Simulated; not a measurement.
# Al6Co2, a composed functional: a self-consistent calculation at fixed positions

Program: an electronic-structure code (development build), plane waves with its own PAW datasets. The cell is a slab in vacuum. It was generated, and needn't be a real material.

## Input

Lengths are in Å, energies in eV and positions fractional. Keys for the starting density, mixing and convergence are left out.

```yaml
crystal:
  lattice:
    - [4.721946, 0.0, 0.0]
    - [-0.135304, 7.742754, 0.0]
    - [0.0, 0.0, 19.5278573]
  atoms:
    - { symbol: Al, position: [0.011287, 0.747512, 0.56472439] }
    - { symbol: Al, position: [0.303464, 0.250883, 0.54049918] }
    - { symbol: Al, position: [0.307, 0.946334, 0.45787818] }
    - { symbol: Al, position: [0.82372, 0.437476, 0.49484882] }
    - { symbol: Al, position: [0.820005, 0.046535, 0.49743651] }
    - { symbol: Al, position: [0.300833, 0.54774, 0.45937784] }
    - { symbol: Co, position: [0.555838, 0.741752, 0.51790516] }
    - { symbol: Co, position: [0.566467, 0.247554, 0.43527561] }
kpoints:
  mp_grid: { grid: [4, 3, 1], shift: [0.0, 0.0, 0.0] }
magnetization:
  spin_polarized: false
scf:
  occupations: { method: fermi_dirac, width: 0.0198 }
  lower_state_search: "off"
hamiltonian:
  pseudopotentials: { kind: paw }
  xc:
    exchange: { pbe: { weight: 1.0, kappa: 0.465, mu: 0.2033 } }
    correlation: pbe
efield:
  axis: 3
  dipole_correction: true
basis:
  ecutwfc: 420
```

## Result

- Free energy: -13413.9883 eV per cell, -1676.7485 eV per atom (its zero depends on the PAW datasets)
- Energy extrapolated to zero smearing: -13413.9835 eV per cell
- Valence electrons: 52
- k-points at the start of the run: 7
- Spin: not polarised

Electrons near each atom are the smooth valence density's integral over a sphere (radii in Å: Al 1.40, Co 1.39). The spheres may overlap, only waves up to 11 Å⁻¹ are summed, and the values aren't ionic charges.

| Atom | Electrons |
|---|---|
| Al 1 | 1.92 |
| Al 2 | 1.92 |
| Al 3 | 2.12 |
| Al 4 | 2.22 |
| Al 5 | 2.14 |
| Al 6 | 2.19 |
| Co 7 | 16.76 |
| Co 8 | 16.67 |

Long-wave Fourier components of the smooth valence density, as its integral over the cell times exp(-iG·r), in electrons:

| h k l | d, Å | Re | Im |
|---|---|---|---|
| 0 0 1 | 19.528 | -49.1 | -4.52 |
| 0 0 2 | 9.764 | 41.1 | 7.98 |
| 0 1 0 | 7.743 | -0.59 | -0.06 |
| 0 1 1 | 7.198 | -7.55 | -1.17 |
| 0 1 -1 | 7.198 | 8.76 | -0.79 |
| 0 0 3 | 6.509 | -30.1 | -9.51 |
| 0 1 2 | 6.067 | 14.2 | 4.24 |
| 0 1 -2 | 6.067 | -15.5 | 3.55 |
| 0 1 3 | 4.982 | -18.4 | -8.50 |
| 0 1 -3 | 4.982 | 19.7 | -7.59 |
| 0 0 4 | 4.882 | 18.7 | 8.73 |
| 1 0 0 | 4.721 | -26.4 | 9.63 |
| 1 0 1 | 4.589 | 26.7 | -4.87 |
| 1 0 -1 | 4.589 | 23.5 | -13.5 |

This state isn't known to be the ground state.
